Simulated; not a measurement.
# Ba2Mn4Li4Ru4, PBEsol +U: a self-consistent calculation at fixed positions

Program: an electronic-structure code (development build), plane waves with its own PAW datasets. The cell is a known structure type with other elements put in, at an estimated volume. It was generated, and needn't be a real material.

## Input

Lengths are in Å, energies in eV and positions fractional. Keys for the starting density, mixing and convergence are left out.

```yaml
crystal:
  lattice:
    - [4.49394574, 0.0, 0.0]
    - [-2.24697287, 3.89187214, 0.0]
    - [0.0, -5.18915678, 16.99901518]
  atoms:
    - { symbol: Ba, position: [0.0, 0.0, 0.0], spin: 0.0 }
    - { symbol: Ba, position: [0.0, 0.0, 0.5], spin: 0.0 }
    - { symbol: Mn, position: [0.86435, 0.7287, 0.296525], spin: -4.5 }
    - { symbol: Mn, position: [0.86435, 0.7287, 0.796525], spin: -4.5 }
    - { symbol: Mn, position: [0.13565, 0.2713, 0.203475], spin: 4.5 }
    - { symbol: Mn, position: [0.13565, 0.2713, 0.703475], spin: -4.5 }
    - { symbol: Li, position: [0.4296, 0.8592, 0.1444], spin: 0.0 }
    - { symbol: Li, position: [0.4296, 0.8592, 0.6444], spin: 0.0 }
    - { symbol: Li, position: [0.5704, 0.1408, 0.3556], spin: 0.0 }
    - { symbol: Li, position: [0.5704, 0.1408, 0.8556], spin: 0.0 }
    - { symbol: Ru, position: [0.75706, 0.51412, 0.13559], spin: -2.0 }
    - { symbol: Ru, position: [0.75706, 0.51412, 0.63559], spin: 2.0 }
    - { symbol: Ru, position: [0.24294, 0.48588, 0.36441], spin: -2.0 }
    - { symbol: Ru, position: [0.24294, 0.48588, 0.86441], spin: -2.0 }
kpoints:
  mp_grid: { grid: [5, 5, 1], shift: [0.0, 0.5, 0.5] }
magnetization:
  spin_polarized: true
scf:
  occupations: { method: fermi_dirac, width: 0.0323 }
hamiltonian:
  pseudopotentials: { kind: paw }
  xc: pbesol
  hubbard:
    projectors: all-electron-ortho-atomic
    sites: [{ species: Mn, l: d, u_eff: 6.67 }]
basis:
  ecutwfc: 420
```

## Result

- Free energy: -51262.2050 eV per cell, -3661.5861 eV per atom (its zero depends on the PAW datasets)
- Energy extrapolated to zero smearing: -51262.1833 eV per cell
- Valence electrons: 156
- k-points at the start of the run: 13 (the crystal's symmetry wasn't imposed)
- Spin: collinear
- Total spin moment of the cell: about 0.0 μB

Electrons near each atom are the smooth valence density's integral over a sphere (radii in Å: Ba 1.40, Mn 1.40, Li 1.40, Ru 1.40). The spheres may overlap, only waves up to 11 Å⁻¹ are summed, and the values aren't ionic charges. The spin moments are the program's own, from other spheres that don't overlap.

| Atom | Electrons | Spin moment, μB |
|---|---|---|
| Ba 1 | 7.37 | 0.00 |
| Ba 2 | 7.37 | 0.00 |
| Mn 3 | 13.90 | -4.56 |
| Mn 4 | 13.90 | -4.56 |
| Mn 5 | 13.90 | 4.56 |
| Mn 6 | 13.90 | 4.56 |
| Li 7 | 2.94 | 0.01 |
| Li 8 | 2.94 | 0.01 |
| Li 9 | 2.94 | -0.01 |
| Li 10 | 2.94 | -0.01 |
| Ru 11 | 15.01 | -0.33 |
| Ru 12 | 15.01 | -0.33 |
| Ru 13 | 15.01 | 0.33 |
| Ru 14 | 15.01 | 0.33 |

Long-wave Fourier components of the smooth valence density, as its integral over the cell times exp(-iG·r), in electrons:

| h k l | d, Å | Re | Im |
|---|---|---|---|
| 0 0 2 | 8.499 | -40.8 | 0.00 |
| 0 0 4 | 4.250 | -25.8 | 0.00 |
| 0 1 -2 | 3.847 | 35.1 | 0.00 |
| 1 0 0 | 3.847 | 35.1 | 0.00 |
| 1 -1 0 | 3.847 | 35.1 | 0.00 |
| 0 1 0 | 3.722 | -36.9 | 0.00 |
| 1 0 -2 | 3.722 | -36.9 | 0.00 |
| 1 -1 2 | 3.722 | -36.9 | 0.00 |
| 1 0 2 | 3.322 | 6.34 | 0.00 |
| 1 -1 -2 | 3.322 | 6.34 | 0.00 |
| 0 1 -4 | 3.322 | 6.36 | 0.00 |
| 0 1 2 | 3.094 | 2.44 | 0.00 |
| 1 0 -4 | 3.094 | 2.42 | 0.00 |
| 1 -1 4 | 3.094 | 2.42 | 0.00 |

This state isn't known to be the ground state.
